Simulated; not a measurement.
# SnCsCl3, PBE: a self-consistent calculation at fixed positions

Program: an electronic-structure code (development build), plane waves with its own PAW datasets. The cell is strained, with displaced atoms. It was generated, and needn't be a real material.

## Input

Lengths are in Å, energies in eV and positions fractional. Keys for the starting density, mixing and convergence are left out.

```yaml
crystal:
  lattice:
    - [5.783815, -0.046219, 0.173927]
    - [-0.046219, 5.585651, -0.057258]
    - [0.173927, -0.057258, 5.538167]
  atoms:
    - { symbol: Sn, position: [0.516125, 0.507528, 0.511241] }
    - { symbol: Cs, position: [0.995156, 0.024687, 0.021717] }
    - { symbol: Cl, position: [0.508114, 0.479929, 0.994574] }
    - { symbol: Cl, position: [0.989006, 0.524308, 0.519265] }
    - { symbol: Cl, position: [0.51016, 0.00193, 0.503417] }
kpoints:
  mp_grid: { grid: [3, 3, 3], shift: [0.5, 0.5, 0.5] }
magnetization:
  spin_polarized: false
scf:
  occupations: { method: methfessel_paxton, width: 0.1048 }
  lower_state_search: "off"
hamiltonian:
  pseudopotentials: { kind: paw }
  xc: pbe
basis:
  ecutwfc: 420
```

## Result

- Free energy: -14940.6185 eV per cell, -2988.1237 eV per atom (its zero depends on the PAW datasets)
- Energy extrapolated to zero smearing: -14940.6185 eV per cell
- Valence electrons: 44
- k-points at the start of the run: 14
- Spin: not polarised

Electrons near each atom are the smooth valence density's integral over a sphere (radii in Å: Sn 1.40, Cs 1.40, Cl 1.28). The spheres may overlap, only waves up to 11 Å⁻¹ are summed, and the values aren't ionic charges.

| Atom | Electrons |
|---|---|
| Sn 1 | 11.96 |
| Cs 2 | 6.67 |
| Cl 3 | 6.21 |
| Cl 4 | 6.19 |
| Cl 5 | 6.20 |

Long-wave Fourier components of the smooth valence density, as the integral over the cell of the density times exp(-iG·r), in electrons:

| h k l | d, Å | Re | Im |
|---|---|---|---|
| 1 0 0 | 5.775 | -11.1 | 2.45 |
| 0 1 0 | 5.584 | -11.0 | -0.34 |
| 0 0 1 | 5.530 | -11.0 | 0.98 |
| 1 0 1 | 4.122 | 9.63 | -2.28 |
| 1 -1 0 | 4.045 | 9.65 | -1.34 |
| 1 1 0 | 3.984 | 9.46 | -0.88 |
| 0 1 -1 | 3.969 | 9.58 | -0.51 |
| 0 1 1 | 3.891 | 9.08 | -4.31 |
| 1 0 -1 | 3.877 | 9.45 | -0.24 |
| 1 -1 1 | 3.358 | 7.13 | 0.79 |
| 1 1 1 | 3.276 | 6.74 | 0.20 |
| 1 1 -1 | 3.190 | 6.39 | 0.79 |
| 1 -1 -1 | 3.179 | 5.83 | 1.28 |
| 2 0 0 | 2.888 | 20.4 | -1.66 |

This state isn't known to be the ground state.
